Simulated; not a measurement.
# Br3PbCs, r2SCAN: a self-consistent calculation at fixed positions

Program: an electronic-structure code (development build), plane waves with its own PAW datasets. The cell is a slab in vacuum. It was generated, and needn't be a real material.

## Input

Lengths are in Å, energies in eV and positions fractional. Keys for the starting density, mixing and convergence are left out.

```yaml
crystal:
  lattice:
    - [6.253976, 0.0, 0.0]
    - [-0.42037, -5.762904, 0.0]
    - [0.0, 0.0, 20.17950077]
  atoms:
    - { symbol: Br, position: [0.496972, 0.467809, 0.42121954] }
    - { symbol: Br, position: [0.465534, 0.959719, 0.57878046] }
    - { symbol: Br, position: [0.971239, 0.481435, 0.56345223] }
    - { symbol: Pb, position: [0.469741, 0.489929, 0.56507938] }
    - { symbol: Cs, position: [0.988483, 0.007316, 0.43349205] }
kpoints:
  mp_grid: { grid: [3, 3, 1], shift: [0.0, 0.5, 0.0] }
magnetization:
  spin_polarized: false
scf:
  occupations: { method: cold, width: 0.2281 }
  lower_state_search: "off"
hamiltonian:
  pseudopotentials: { kind: paw }
  xc: r2scan
efield:
  axis: 3
  dipole_correction: true
basis:
  ecutwfc: 500
```

## Result

- Free energy: -25991.9846 eV per cell, -5198.3969 eV per atom (its zero depends on the PAW datasets)
- Energy extrapolated to zero smearing: -25991.9846 eV per cell
- Valence electrons: 44
- k-points at the start of the run: 5
- Spin: not polarised

Electrons near each atom are the smooth valence density's integral over a sphere (radii in Å: Br 1.40, Pb 1.40, Cs 1.40). The spheres may overlap, only waves up to 11 Å⁻¹ are summed, and the values aren't ionic charges.

| Atom | Electrons |
|---|---|
| Br 1 | 6.06 |
| Br 2 | 6.11 |
| Br 3 | 6.06 |
| Pb 4 | 11.80 |
| Cs 5 | 6.66 |

Long-wave Fourier components of the smooth valence density, as its integral over the cell times exp(-iG·r), in electrons:

| h k l | d, Å | Re | Im |
|---|---|---|---|
| 0 0 1 | 20.180 | -39.1 | 4.67 |
| 0 0 2 | 10.090 | 26.0 | -8.30 |
| 0 0 3 | 6.726 | -9.44 | 10.2 |
| 1 0 0 | 6.237 | -10.6 | -2.01 |
| 1 0 1 | 5.959 | 10.3 | -2.86 |
| 1 0 -1 | 5.959 | 8.00 | 6.39 |
| 0 1 0 | 5.763 | -10.6 | -1.39 |
| 0 1 1 | 5.541 | 8.89 | -2.50 |
| 0 1 -1 | 5.541 | 10.5 | 5.04 |
| 1 0 2 | 5.306 | -7.42 | 7.00 |
| 1 0 -2 | 5.306 | -3.44 | -9.25 |
| 0 0 4 | 5.045 | -5.57 | -10.1 |
| 0 1 2 | 5.004 | -5.82 | 6.10 |
| 0 1 -2 | 5.004 | -8.34 | -7.98 |

This state isn't known to be the ground state.
